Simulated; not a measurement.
# Y19, r2SCAN: a self-consistent calculation at fixed positions

Program: an electronic-structure code (development build), plane waves with its own PAW datasets. The cell is a slab in vacuum. It was generated, and needn't be a real material.

## Input

Lengths are in Å, energies in eV and positions fractional. Keys for the starting density, mixing and convergence are left out.

```yaml
crystal:
  lattice:
    - [4.249392, 0.0, 0.0]
    - [2.13191, -3.478463, 0.0]
    - [0.0, 0.0, 79.24052611]
  atoms:
    - { symbol: "Y", position: [0.095896, 0.212843, 0.10726834] }
    - { symbol: "Y", position: [0.533272, 0.486658, 0.14649679] }
    - { symbol: "Y", position: [0.865844, 0.765362, 0.19087561] }
    - { symbol: "Y", position: [0.216758, 0.189994, 0.23843428] }
    - { symbol: "Y", position: [0.543087, 0.475212, 0.27874189] }
    - { symbol: "Y", position: [0.877932, 0.829999, 0.32026679] }
    - { symbol: "Y", position: [0.281169, 0.086872, 0.36747766] }
    - { symbol: "Y", position: [0.576598, 0.431716, 0.40551565] }
    - { symbol: "Y", position: [0.955203, 0.770538, 0.45004551] }
    - { symbol: "Y", position: [0.130056, 0.211605, 0.49811395] }
    - { symbol: "Y", position: [0.582285, 0.487636, 0.53936856] }
    - { symbol: "Y", position: [0.893759, 0.779738, 0.58398587] }
    - { symbol: "Y", position: [0.252399, 0.11723, 0.63114507] }
    - { symbol: "Y", position: [0.730956, 0.266302, 0.6670148] }
    - { symbol: "Y", position: [0.968452, 0.758552, 0.7126427] }
    - { symbol: "Y", position: [0.181364, 0.18228, 0.75833122] }
    - { symbol: "Y", position: [0.627596, 0.40833, 0.79666633] }
    - { symbol: "Y", position: [0.011279, 0.662817, 0.85004214] }
    - { symbol: "Y", position: [0.225984, 0.157105, 0.89273166] }
kpoints:
  mp_grid: { grid: [5, 5, 1], shift: [0.0, 0.0, 0.0] }
magnetization:
  spin_polarized: false
scf:
  occupations: { method: fermi_dirac }
  lower_state_search: "off"
hamiltonian:
  pseudopotentials: { kind: paw }
  xc: r2scan
efield:
  axis: 3
  dipole_correction: true
basis:
  ecutwfc: 500
```

## Result

- Free energy: -73320.3424 eV per cell, -3858.9654 eV per atom (its zero depends on the PAW datasets)
- Energy extrapolated to zero smearing: -73319.5355 eV per cell
- Valence electrons: 209
- k-points at the start of the run: 13
- Spin: not polarised

Electrons near each atom are the smooth valence density's integral over a sphere (radii in Å: Y 1.40). The spheres may overlap, only waves up to 11 Å⁻¹ are summed, and the values aren't ionic charges.

| Atom | Electrons |
|---|---|
| Y 1 | 8.60 |
| Y 2 | 8.58 |
| Y 3 | 8.55 |
| Y 4 | 8.57 |
| Y 5 | 8.58 |
| Y 6 | 8.56 |
| Y 7 | 8.59 |
| Y 8 | 8.59 |
| Y 9 | 8.55 |
| Y 10 | 8.56 |
| Y 11 | 8.57 |
| Y 12 | 8.55 |
| Y 13 | 8.61 |
| Y 14 | 8.61 |
| Y 15 | 8.55 |
| Y 16 | 8.59 |
| Y 17 | 8.58 |
| Y 18 | 8.56 |
| Y 19 | 8.58 |

Long-wave Fourier components of the smooth valence density, as its integral over the cell times exp(-iG·r), in electrons:

| h k l | d, Å | Re | Im |
|---|---|---|---|
| 0 0 1 | 79.240 | -41.4 | -1.60 |
| 0 0 2 | 39.620 | -35.8 | -1.91 |
| 0 0 3 | 26.413 | -23.7 | -0.69 |
| 0 0 4 | 19.810 | -18.9 | 0.87 |
| 0 0 5 | 15.848 | -9.52 | 1.42 |
| 0 0 6 | 13.207 | -1.43 | 2.01 |
| 0 0 7 | 11.320 | 6.01 | 3.20 |
| 0 0 8 | 9.905 | 17.5 | -11.6 |
| 0 0 9 | 8.805 | 13.2 | 4.47 |
| 0 0 10 | 7.924 | 5.83 | 5.07 |
| 0 0 11 | 7.204 | -0.41 | -1.83 |
| 0 0 12 | 6.603 | -6.38 | -0.77 |
| 0 0 13 | 6.095 | -5.96 | -5.04 |
| 0 0 14 | 5.660 | -2.16 | -4.09 |

This state isn't known to be the ground state.
